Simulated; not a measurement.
# Se8Ho4Cu2K2S, PBE: a self-consistent calculation at fixed positions

Program: an electronic-structure code (development build), plane waves with its own PAW datasets. The cell is a crystal's, with a point defect. It was generated, and needn't be a real material.

## Input

Lengths are in Å, energies in eV and positions fractional. Keys for the starting density, mixing and convergence are left out.

```yaml
crystal:
  lattice:
    - [4.142839, -0.001658, 0.001711]
    - [2.074223, -7.002097, 0.019923]
    - [-0.005954, 0.039252, -14.443473]
  atoms:
    - { symbol: Se, position: [0.433938, 0.133131, 0.750341] }
    - { symbol: Se, position: [0.570858, 0.882155, 0.250788] }
    - { symbol: Se, position: [0.997077, 0.002379, 0.002306] }
    - { symbol: Se, position: [0.002861, 0.004686, 0.498261] }
    - { symbol: Se, position: [0.745648, 0.521679, 0.886628] }
    - { symbol: Se, position: [0.246065, 0.467401, 0.388982] }
    - { symbol: Se, position: [0.275934, 0.473682, 0.114758] }
    - { symbol: Se, position: [0.743817, 0.527638, 0.614125] }
    - { symbol: Ho, position: [0.617865, 0.730729, 0.069174] }
    - { symbol: Ho, position: [0.372105, 0.266882, 0.562625] }
    - { symbol: Ho, position: [0.362931, 0.2734, 0.934678] }
    - { symbol: Ho, position: [0.630225, 0.730336, 0.432666] }
    - { symbol: Cu, position: [0.831796, 0.324592, 0.751686] }
    - { symbol: Cu, position: [0.169731, 0.680622, 0.251184] }
    - { symbol: K, position: [0.104301, 0.768954, 0.750889] }
    - { symbol: K, position: [0.900233, 0.220036, 0.25229] }
    - { symbol: S, position: [0.850319, 0.353823, 0.431369] }
kpoints:
  mp_grid: { grid: [5, 3, 2], shift: [0.0, 0.0, 0.5] }
magnetization:
  spin_polarized: false
scf:
  occupations: { method: fermi_dirac }
  lower_state_search: "off"
hamiltonian:
  pseudopotentials: { kind: paw }
  xc: pbe
basis:
  ecutwfc: 420
```

## Result

- Free energy: -106267.9392 eV per cell, -6251.0552 eV per atom (its zero depends on the PAW datasets)
- Energy extrapolated to zero smearing: -106266.5859 eV per cell
- Valence electrons: 274
- k-points at the start of the run: 15
- Spin: not polarised

Electrons near each atom are the smooth valence density's integral over a sphere (radii in Å: Se 1.40, Ho 1.40, Cu 1.40, K 1.40, S 1.32). The spheres may overlap, only waves up to 11 Å⁻¹ are summed, and the values aren't ionic charges.

| Atom | Electrons |
|---|---|
| Se 1 | 15.12 |
| Se 2 | 15.13 |
| Se 3 | 15.02 |
| Se 4 | 15.08 |
| Se 5 | 15.14 |
| Se 6 | 15.41 |
| Se 7 | 15.13 |
| Se 8 | 15.12 |
| Ho 9 | 18.89 |
| Ho 10 | 18.97 |
| Ho 11 | 18.89 |
| Ho 12 | 19.00 |
| Cu 13 | 18.59 |
| Cu 14 | 18.53 |
| K 15 | 7.83 |
| K 16 | 7.89 |
| S 17 | 5.67 |

Long-wave Fourier components of the smooth valence density, as its integral over the cell times exp(-iG·r), in electrons:

| h k l | d, Å | Re | Im |
|---|---|---|---|
| 0 0 1 | 14.443 | -5.68 | -3.65 |
| 0 0 2 | 7.222 | 11.7 | 4.91 |
| 0 1 0 | 7.001 | -33.6 | -6.22 |
| 0 1 -1 | 6.314 | -57.0 | 5.12 |
| 0 1 1 | 6.287 | 61.0 | 2.33 |
| 0 1 -2 | 5.040 | 1.00 | -1.31 |
| 0 1 2 | 5.013 | 9.81 | -6.31 |
| 0 0 3 | 4.814 | -3.14 | -6.19 |
| 0 1 -3 | 3.977 | -13.2 | -0.91 |
| 1 1 0 | 3.974 | -15.8 | -4.07 |
| 1 0 0 | 3.972 | -16.2 | 2.25 |
| 0 1 3 | 3.957 | 16.3 | 4.93 |
| 1 1 -1 | 3.833 | -17.8 | 4.01 |
| 1 0 1 | 3.830 | -26.8 | -2.83 |

This state isn't known to be the ground state.
